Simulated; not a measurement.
# Si2Ru2Y, PBEsol with spin-orbit coupling: a self-consistent calculation at fixed positions

Program: an electronic-structure code (development build), plane waves with its own PAW datasets. The cell is a known structure type with other elements put in, at an estimated volume. It was generated, and needn't be a real material.

## Input

Lengths are in Å, energies in eV and positions fractional. Keys for the starting density, mixing and convergence are left out.

```yaml
crystal:
  lattice:
    - [0.0, 4.204468, 0.0]
    - [4.204468, 0.0, 0.0]
    - [2.102234, 2.102234, -4.851505]
  atoms:
    - { symbol: Si, position: [0.378, 0.378, 0.244] }
    - { symbol: Si, position: [0.622, 0.622, 0.756] }
    - { symbol: Ru, position: [0.75, 0.25, 0.5] }
    - { symbol: Ru, position: [0.25, 0.75, 0.5] }
    - { symbol: "Y", position: [0.0, 0.0, 0.0] }
kpoints:
  mp_grid: { grid: [5, 5, 4], shift: [0.5, 0.5, 0.0] }
magnetization:
  noncollinear: true
  spin_orbit: true
scf:
  occupations: { method: gaussian, width: 0.0662 }
hamiltonian:
  pseudopotentials: { kind: paw_fr }
  xc: pbesol
basis:
  ecutwfc: 420
```

## Result

- Free energy: -16679.2213 eV per cell, -3335.8443 eV per atom (its zero depends on the PAW datasets)
- Energy extrapolated to zero smearing: -16679.2182 eV per cell
- Valence electrons: 51
- k-points at the start of the run: 33
- Spin: spinor wavefunctions, with every site's spin moment under 0.01 μB

Electrons near each atom are the smooth valence density's integral over a sphere (radii in Å: Si 1.40, Ru 1.40, Y 1.40). The spheres may overlap, only waves up to 11 Å⁻¹ are summed, and the values aren't ionic charges.

| Atom | Electrons |
|---|---|
| Si 1 | 3.83 |
| Si 2 | 3.83 |
| Ru 3 | 15.32 |
| Ru 4 | 15.32 |
| Y 5 | 8.82 |

Long-wave Fourier components of the smooth valence density, as its integral over the cell times exp(-iG·r), in electrons:

| h k l | d, Å | Re | Im |
|---|---|---|---|
| 0 0 1 | 4.851 | -18.1 | 0.00 |
| 0 1 0 | 3.858 | 4.03 | 0.00 |
| 0 1 1 | 3.858 | 4.03 | 0.00 |
| 1 0 0 | 3.858 | 4.03 | 0.00 |
| 1 0 1 | 3.858 | 4.03 | 0.00 |
| 1 1 1 | 2.973 | -11.9 | 0.00 |
| 1 -1 0 | 2.973 | -11.9 | 0.00 |
| 0 1 2 | 2.564 | 5.08 | 0.00 |
| 0 1 -1 | 2.564 | 5.07 | 0.00 |
| 1 0 2 | 2.564 | 5.08 | 0.00 |
| 1 0 -1 | 2.564 | 5.07 | 0.00 |
| 1 1 0 | 2.535 | 20.3 | 0.00 |
| 1 1 2 | 2.535 | 20.3 | 0.00 |
| 1 -1 1 | 2.535 | 20.3 | 0.00 |

This state isn't known to be the ground state.
